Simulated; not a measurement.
# In4Sr2As4, PBE: a self-consistent calculation at fixed positions

Program: an electronic-structure code (development build), plane waves with its own PAW datasets. The cell is strained, with displaced atoms. It was generated, and needn't be a real material.

## Input

Lengths are in Å, energies in eV and positions fractional. Keys for the starting density, mixing and convergence are left out.

```yaml
crystal:
  lattice:
    - [2.096203, 3.656649, -0.024386]
    - [-2.069313, 3.641124, -0.080207]
    - [0.239429, -0.259013, 18.227453]
  atoms:
    - { symbol: In, position: [0.333258, 0.354686, 0.180198] }
    - { symbol: In, position: [0.649825, 0.714455, 0.672726] }
    - { symbol: In, position: [0.305234, 0.390647, 0.323559] }
    - { symbol: In, position: [0.676537, 0.693777, 0.818851] }
    - { symbol: Sr, position: [0.976185, 0.01804, 0.997808] }
    - { symbol: Sr, position: [0.06947, 0.999952, 0.501172] }
    - { symbol: As, position: [0.367594, 0.314891, 0.605916] }
    - { symbol: As, position: [0.640564, 0.68802, 0.118208] }
    - { symbol: As, position: [0.324042, 0.343234, 0.880104] }
    - { symbol: As, position: [0.639651, 0.670127, 0.388773] }
kpoints:
  mp_grid: { grid: [5, 5, 1], shift: [0.0, 0.0, 0.5] }
magnetization:
  spin_polarized: false
scf:
  occupations: { method: cold, width: 0.1104 }
  lower_state_search: "off"
hamiltonian:
  pseudopotentials: { kind: paw }
  xc: pbe
basis:
  ecutwfc: 420
```

## Result

- Free energy: -48909.5211 eV per cell, -4890.9521 eV per atom (its zero depends on the PAW datasets)
- Energy extrapolated to zero smearing: -48909.5211 eV per cell
- Valence electrons: 132
- k-points at the start of the run: 13
- Spin: not polarised

Electrons near each atom are the smooth valence density's integral over a sphere (radii in Å: In 1.40, Sr 1.40, As 1.40). The spheres may overlap, only waves up to 11 Å⁻¹ are summed, and the values aren't ionic charges.

| Atom | Electrons |
|---|---|
| In 1 | 11.57 |
| In 2 | 11.53 |
| In 3 | 11.56 |
| In 4 | 11.56 |
| Sr 5 | 8.02 |
| Sr 6 | 8.09 |
| As 7 | 14.20 |
| As 8 | 14.16 |
| As 9 | 14.19 |
| As 10 | 14.19 |

Long-wave Fourier components of the smooth valence density, as the integral over the cell of the density times exp(-iG·r), in electrons:

| h k l | d, Å | Re | Im |
|---|---|---|---|
| 0 0 1 | 18.217 | -2.17 | -0.18 |
| 0 0 2 | 9.108 | -3.84 | -0.09 |
| 0 0 3 | 6.072 | -4.00 | 1.41 |
| 0 0 4 | 4.554 | -43.6 | -2.21 |
| 1 1 0 | 3.648 | -27.3 | 0.79 |
| 0 0 5 | 3.643 | 5.16 | 1.42 |
| 1 0 0 | 3.629 | -33.0 | -3.49 |
| 0 1 0 | 3.604 | -26.4 | 4.14 |
| 1 1 -1 | 3.597 | -0.27 | 7.69 |
| 1 0 1 | 3.565 | -0.66 | 2.55 |
| 0 1 -1 | 3.561 | 0.02 | -5.99 |
| 1 1 1 | 3.557 | -1.03 | -2.64 |
| 1 0 -1 | 3.553 | 7.04 | 2.57 |
| 0 1 1 | 3.511 | 0.52 | 5.57 |

This state isn't known to be the ground state.
